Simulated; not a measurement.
# Mn5Ti2Ge2Rh, PBE: a self-consistent calculation at fixed positions

Program: an electronic-structure code (development build), plane waves with its own PAW datasets. The cell is a stack of two films. It was generated, and needn't be a real material.

## Input

Lengths are in Å, energies in eV and positions fractional. Keys for the starting density, mixing and convergence are left out.

```yaml
crystal:
  lattice:
    - [3.909676, 0.022764, -0.010609]
    - [0.022764, 3.927867, 0.046544]
    - [-0.029414, 0.129044, 10.925778]
  atoms:
    - { symbol: Mn, position: [0.979013, 0.384628, 0.484365] }
    - { symbol: Mn, position: [0.335394, 0.968334, 0.482697] }
    - { symbol: Ti, position: [0.425838, 0.412607, 0.330815] }
    - { symbol: Ti, position: [0.827983, 0.89853, 0.054641] }
    - { symbol: Ge, position: [0.360755, 0.50645, 0.069301] }
    - { symbol: Ge, position: [0.844405, 0.921225, 0.324959] }
    - { symbol: Mn, position: [0.526845, 0.966642, 0.86454] }
    - { symbol: Mn, position: [0.90662, 0.980232, 0.692977] }
    - { symbol: Mn, position: [0.989501, 0.325508, 0.894439] }
    - { symbol: Rh, position: [0.45003, 0.377174, 0.701815] }
kpoints:
  mp_grid: { grid: [5, 5, 2], shift: [0.5, 0.5, 0.0] }
magnetization:
  spin_polarized: false
scf:
  occupations: { method: fermi_dirac }
  lower_state_search: "off"
hamiltonian:
  pseudopotentials: { kind: paw }
  xc: pbe
basis:
  ecutwfc: 420
```

## Result

- Free energy: -39482.6091 eV per cell, -3948.2609 eV per atom (its zero depends on the PAW datasets)
- Energy extrapolated to zero smearing: -39482.3448 eV per cell
- Valence electrons: 144
- k-points at the start of the run: 26
- Spin: not polarised

Electrons near each atom are the smooth valence density's integral over a sphere (radii in Å: Mn 1.40, Ti 1.40, Ge 1.40, Rh 1.40). The spheres may overlap, only waves up to 11 Å⁻¹ are summed, and the values aren't ionic charges.

| Atom | Electrons |
|---|---|
| Mn 1 | 14.72 |
| Mn 2 | 14.74 |
| Ti 3 | 11.04 |
| Ti 4 | 11.01 |
| Ge 5 | 13.07 |
| Ge 6 | 13.13 |
| Mn 7 | 14.73 |
| Mn 8 | 14.42 |
| Mn 9 | 14.56 |
| Rh 10 | 16.16 |

Long-wave Fourier components of the smooth valence density, as its integral over the cell times exp(-iG·r), in electrons:

| h k l | d, Å | Re | Im |
|---|---|---|---|
| 0 0 1 | 10.923 | -6.51 | 14.5 |
| 0 0 2 | 5.462 | 8.64 | 17.2 |
| 0 1 0 | 3.927 | 9.94 | -14.9 |
| 1 0 0 | 3.909 | -0.98 | 1.23 |
| 0 1 1 | 3.724 | 8.75 | 13.3 |
| 1 0 -1 | 3.687 | -3.80 | 7.94 |
| 1 0 1 | 3.674 | -7.03 | 5.26 |
| 0 1 -1 | 3.668 | -18.4 | -1.45 |
| 0 0 3 | 3.641 | 9.60 | -18.7 |
| 0 1 2 | 3.225 | 2.20 | 10.4 |
| 1 0 -2 | 3.187 | 14.3 | -14.7 |
| 1 0 2 | 3.171 | 5.79 | -9.89 |
| 0 1 -2 | 3.153 | -12.3 | -8.44 |
| 1 1 0 | 2.787 | -1.76 | 17.6 |

This state isn't known to be the ground state.
